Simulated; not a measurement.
# Zn2Fe4S8, r2SCAN: a self-consistent calculation at fixed positions

Program: an electronic-structure code (development build), plane waves with its own PAW datasets. The cell is a known structure type with other elements put in, at an estimated volume. It was generated, and needn't be a real material.

## Input

Lengths are in Å, energies in eV and positions fractional. Keys for the starting density, mixing and convergence are left out.

```yaml
crystal:
  lattice:
    - [0.0, 5.0051501, 5.0051501]
    - [5.0051501, 0.0, 5.0051501]
    - [5.0051501, 5.0051501, 0.0]
  atoms:
    - { symbol: Zn, position: [0.0, 0.0, 0.0] }
    - { symbol: Zn, position: [0.25, 0.25, 0.25] }
    - { symbol: Fe, position: [0.625, 0.625, 0.625] }
    - { symbol: Fe, position: [0.125, 0.625, 0.625] }
    - { symbol: Fe, position: [0.625, 0.625, 0.125] }
    - { symbol: Fe, position: [0.625, 0.125, 0.625] }
    - { symbol: S, position: [0.3842, 0.3842, 0.3842] }
    - { symbol: S, position: [0.4026, 0.8658, 0.8658] }
    - { symbol: S, position: [0.3842, 0.3842, 0.8474] }
    - { symbol: S, position: [0.8658, 0.4026, 0.8658] }
    - { symbol: S, position: [0.8474, 0.3842, 0.3842] }
    - { symbol: S, position: [0.8658, 0.8658, 0.8658] }
    - { symbol: S, position: [0.3842, 0.8474, 0.3842] }
    - { symbol: S, position: [0.8658, 0.8658, 0.4026] }
kpoints:
  mp_grid: { grid: [3, 3, 3], shift: [0.0, 0.0, 0.0] }
magnetization:
  spin_polarized: false
scf:
  occupations: { method: fermi_dirac }
  lower_state_search: "off"
hamiltonian:
  pseudopotentials: { kind: paw }
  xc: r2scan
basis:
  ecutwfc: 500
```

## Result

- Free energy: -31846.0697 eV per cell, -2274.7193 eV per atom (its zero depends on the PAW datasets)
- Energy extrapolated to zero smearing: -31845.7606 eV per cell
- Valence electrons: 136
- k-points at the start of the run: 4
- Spin: not polarised

Electrons near each atom are the smooth valence density's integral over a sphere (radii in Å: Zn 1.40, Fe 1.40, S 1.32). The spheres may overlap, only waves up to 11 Å⁻¹ are summed, and the values aren't ionic charges.

| Atom | Electrons |
|---|---|
| Zn 1 | 11.47 |
| Zn 2 | 11.47 |
| Fe 3 | 15.63 |
| Fe 4 | 15.63 |
| Fe 5 | 15.63 |
| Fe 6 | 15.63 |
| S 7 | 5.35 |
| S 8 | 5.35 |
| S 9 | 5.35 |
| S 10 | 5.35 |
| S 11 | 5.35 |
| S 12 | 5.35 |
| S 13 | 5.35 |
| S 14 | 5.35 |

Long-wave Fourier components of the smooth valence density, as its integral over the cell times exp(-iG·r), in electrons:

| h k l | d, Å | Re | Im |
|---|---|---|---|
| 0 0 1 | 5.779 | -12.1 | 12.1 |
| 0 1 0 | 5.779 | -12.1 | 12.1 |
| 1 0 0 | 5.779 | -12.1 | 12.1 |
| 1 1 1 | 5.779 | -12.1 | -12.1 |
| 0 1 -1 | 3.539 | 18.5 | 0.00 |
| 1 0 -1 | 3.539 | 18.5 | 0.00 |
| 1 1 2 | 3.539 | 18.5 | 0.00 |
| 1 2 1 | 3.539 | 18.5 | 0.00 |
| 1 -1 0 | 3.539 | 18.5 | 0.00 |
| 2 1 1 | 3.539 | 18.5 | 0.00 |
| 0 1 2 | 3.018 | 24.2 | 24.2 |
| 0 2 1 | 3.018 | 24.2 | 24.2 |
| 1 0 2 | 3.018 | 24.2 | 24.2 |
| 1 1 -1 | 3.018 | 24.2 | -24.2 |

This state isn't known to be the ground state.
